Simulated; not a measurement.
# Cu2Co4Se8, PBE: a self-consistent calculation at fixed positions

Program: an electronic-structure code (development build), plane waves with its own PAW datasets. The cell is a known structure type with other elements put in, then strained and with its atoms displaced. It was generated, and needn't be a real material.

## Input

Lengths are in Å, energies in eV and positions fractional. Keys for the starting density, mixing and convergence are left out.

```yaml
crystal:
  lattice:
    - [-0.003908, 4.806974, 4.816883]
    - [4.805192, -0.000981, 4.813956]
    - [4.809474, 4.808329, -0.005263]
  atoms:
    - { symbol: Cu, position: [0.007003, 0.01216, 0.964694] }
    - { symbol: Cu, position: [0.218305, 0.253257, 0.245487] }
    - { symbol: Co, position: [0.129748, 0.132827, 0.102712] }
    - { symbol: Co, position: [0.615552, 0.117375, 0.119219] }
    - { symbol: Co, position: [0.159355, 0.144809, 0.611714] }
    - { symbol: Co, position: [0.087324, 0.634052, 0.136193] }
    - { symbol: Se, position: [0.380283, 0.404448, 0.37431] }
    - { symbol: Se, position: [0.391514, 0.870097, 0.868804] }
    - { symbol: Se, position: [0.400352, 0.371305, 0.844595] }
    - { symbol: Se, position: [0.898729, 0.385909, 0.854491] }
    - { symbol: Se, position: [0.877567, 0.389034, 0.373413] }
    - { symbol: Se, position: [0.852469, 0.860799, 0.904841] }
    - { symbol: Se, position: [0.419492, 0.845514, 0.369755] }
    - { symbol: Se, position: [0.860976, 0.891277, 0.377809] }
kpoints:
  mp_grid: { grid: [3, 3, 3], shift: [0.0, 0.0, 0.0] }
magnetization:
  spin_polarized: false
scf:
  occupations: { method: fermi_dirac }
  lower_state_search: "off"
hamiltonian:
  pseudopotentials: { kind: paw }
  xc: pbe
basis:
  ecutwfc: 420
```

## Result

- Free energy: -77498.7827 eV per cell, -5535.6273 eV per atom (its zero depends on the PAW datasets)
- Energy extrapolated to zero smearing: -77498.5876 eV per cell
- Valence electrons: 234
- k-points at the start of the run: 14
- Spin: not polarised

Electrons near each atom are the smooth valence density's integral over a sphere (radii in Å: Cu 1.40, Co 1.39, Se 1.40). The spheres may overlap, only waves up to 11 Å⁻¹ are summed, and the values aren't ionic charges.

| Atom | Electrons |
|---|---|
| Cu 1 | 21.11 |
| Cu 2 | 21.08 |
| Co 3 | 17.70 |
| Co 4 | 17.43 |
| Co 5 | 17.70 |
| Co 6 | 17.62 |
| Se 7 | 15.04 |
| Se 8 | 15.22 |
| Se 9 | 15.13 |
| Se 10 | 15.33 |
| Se 11 | 15.81 |
| Se 12 | 15.45 |
| Se 13 | 15.14 |
| Se 14 | 15.09 |

Long-wave Fourier components of the smooth valence density, as its integral over the cell times exp(-iG·r), in electrons:

| h k l | d, Å | Re | Im |
|---|---|---|---|
| 0 0 1 | 5.560 | 37.5 | -34.0 |
| 1 0 0 | 5.558 | 35.3 | -33.2 |
| 0 1 0 | 5.554 | 32.7 | -36.0 |
| 1 1 1 | 5.552 | 32.4 | 36.5 |
| 1 1 0 | 4.818 | -15.0 | -4.78 |
| 0 1 1 | 4.809 | 13.8 | 2.70 |
| 1 0 1 | 4.808 | 9.84 | -1.10 |
| 1 0 -1 | 3.407 | 28.8 | 5.34 |
| 0 1 -1 | 3.404 | 29.8 | -1.83 |
| 2 1 1 | 3.402 | 26.9 | -1.33 |
| 1 2 1 | 3.401 | 30.0 | 0.50 |
| 1 1 2 | 3.400 | 30.2 | 12.1 |
| 1 -1 0 | 3.400 | 31.6 | 8.23 |
| 1 1 -1 | 2.906 | -6.47 | -0.02 |

This state isn't known to be the ground state.
